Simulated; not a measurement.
# GeN2, PBE: a self-consistent calculation at fixed positions

Program: an electronic-structure code (development build), plane waves with its own PAW datasets. The cell is a crystal's, with a point defect. It was generated, and needn't be a real material.

## Input

Lengths are in Å, energies in eV and positions fractional. Keys for the starting density, mixing and convergence are left out.

```yaml
crystal:
  lattice:
    - [-1.981628, -0.001186, 1.982191]
    - [1.980076, -0.00132, 1.980639]
    - [-0.000134, 3.964621, -0.002506]
  atoms:
    - { symbol: Ge, position: [0.506167, 0.502134, 0.994454] }
    - { symbol: "N", position: [0.009351, 0.005128, 0.995066] }
    - { symbol: "N", position: [0.49117, 0.486252, 0.503212] }
kpoints:
  mp_grid: { grid: [6, 6, 5], shift: [0.0, 0.5, 0.0] }
magnetization:
  spin_polarized: false
scf:
  occupations: { method: fermi_dirac }
  lower_state_search: "off"
hamiltonian:
  pseudopotentials: { kind: paw }
  xc: pbe
basis:
  ecutwfc: 420
```

## Result

- Free energy: -5058.2163 eV per cell, -1686.0721 eV per atom (its zero depends on the PAW datasets)
- Energy extrapolated to zero smearing: -5058.1856 eV per cell
- Valence electrons: 24
- k-points at the start of the run: 90
- Spin: not polarised

Electrons near each atom are the smooth valence density's integral over a sphere (radii in Å: Ge 1.40, N 1.02). The spheres may overlap, only waves up to 11 Å⁻¹ are summed, and the values aren't ionic charges.

| Atom | Electrons |
|---|---|
| Ge 1 | 13.98 |
| N 2 | 4.95 |
| N 3 | 4.51 |

Long-wave Fourier components of the smooth valence density, as its integral over the cell times exp(-iG·r), in electrons:

| h k l | d, Å | Re | Im |
|---|---|---|---|
| 0 0 1 | 3.965 | 10.9 | 0.58 |
| 1 0 0 | 2.803 | -9.01 | -0.01 |
| 0 1 0 | 2.801 | -9.02 | -0.25 |
| 1 0 -1 | 2.290 | -3.08 | 0.55 |
| 0 1 -1 | 2.288 | -3.09 | 0.49 |
| 1 0 1 | 2.288 | -3.09 | 0.04 |
| 0 1 1 | 2.287 | -3.08 | -0.02 |
| 0 0 2 | 1.982 | 11.2 | 0.56 |
| 1 1 0 | 1.981 | 11.3 | -0.29 |
| 1 -1 0 | 1.981 | 11.3 | -0.30 |
| 1 1 -1 | 1.773 | 6.67 | -1.04 |
| 1 -1 1 | 1.772 | 6.69 | 0.16 |
| 1 -1 -1 | 1.772 | 6.67 | -0.48 |
| 1 1 1 | 1.772 | 6.69 | -0.40 |

This state isn't known to be the ground state.
